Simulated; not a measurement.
# Si4Sr, PBE: a self-consistent calculation at fixed positions

Program: an electronic-structure code (development build), plane waves with its own PAW datasets. The cell is a known structure type with other elements put in, at an estimated volume. It was generated, and needn't be a real material.

## Input

Lengths are in Å, energies in eV and positions fractional. Keys for the starting density, mixing and convergence are left out.

```yaml
crystal:
  lattice:
    - [0.0, 4.401468, 0.0]
    - [4.401468, 0.0, 0.0]
    - [2.200734, 2.200734, -5.217091]
  atoms:
    - { symbol: Si, position: [0.75, 0.25, 0.5] }
    - { symbol: Si, position: [0.25, 0.75, 0.5] }
    - { symbol: Si, position: [0.377, 0.377, 0.246] }
    - { symbol: Si, position: [0.623, 0.623, 0.754] }
    - { symbol: Sr, position: [0.0, 0.0, 0.0] }
kpoints:
  mp_grid: { grid: [5, 5, 4], shift: [0.5, 0.5, 0.5] }
magnetization:
  spin_polarized: false
scf:
  occupations: { method: gaussian, width: 0.0536 }
  lower_state_search: "off"
hamiltonian:
  pseudopotentials: { kind: paw }
  xc: pbe
basis:
  ecutwfc: 420
```

## Result

- Free energy: -6087.4421 eV per cell, -1217.4884 eV per atom (its zero depends on the PAW datasets)
- Energy extrapolated to zero smearing: -6087.4395 eV per cell
- Valence electrons: 26
- k-points at the start of the run: 30
- Spin: not polarised

Electrons near each atom are the smooth valence density's integral over a sphere (radii in Å: Si 1.40, Sr 1.40). The spheres may overlap, only waves up to 11 Å⁻¹ are summed, and the values aren't ionic charges.

| Atom | Electrons |
|---|---|
| Si 1 | 3.24 |
| Si 2 | 3.24 |
| Si 3 | 3.34 |
| Si 4 | 3.34 |
| Sr 5 | 8.07 |

Long-wave Fourier components of the smooth valence density, as its integral over the cell times exp(-iG·r), in electrons:

| h k l | d, Å | Re | Im |
|---|---|---|---|
| 0 0 1 | 5.217 | 2.20 | 0.00 |
| 0 1 0 | 4.055 | 3.34 | 0.00 |
| 0 1 1 | 4.055 | 3.32 | 0.00 |
| 1 0 0 | 4.055 | 3.34 | 0.00 |
| 1 0 1 | 4.055 | 3.32 | 0.00 |
| 1 1 1 | 3.112 | 4.79 | 0.00 |
| 1 -1 0 | 3.112 | 4.79 | 0.00 |
| 0 1 2 | 2.729 | 5.14 | 0.00 |
| 0 1 -1 | 2.729 | 5.13 | 0.00 |
| 1 0 2 | 2.729 | 5.14 | 0.00 |
| 1 0 -1 | 2.729 | 5.13 | 0.00 |
| 1 1 0 | 2.673 | 5.35 | 0.00 |
| 1 1 2 | 2.673 | 5.36 | 0.00 |
| 1 -1 1 | 2.673 | 5.36 | 0.00 |

This state isn't known to be the ground state.
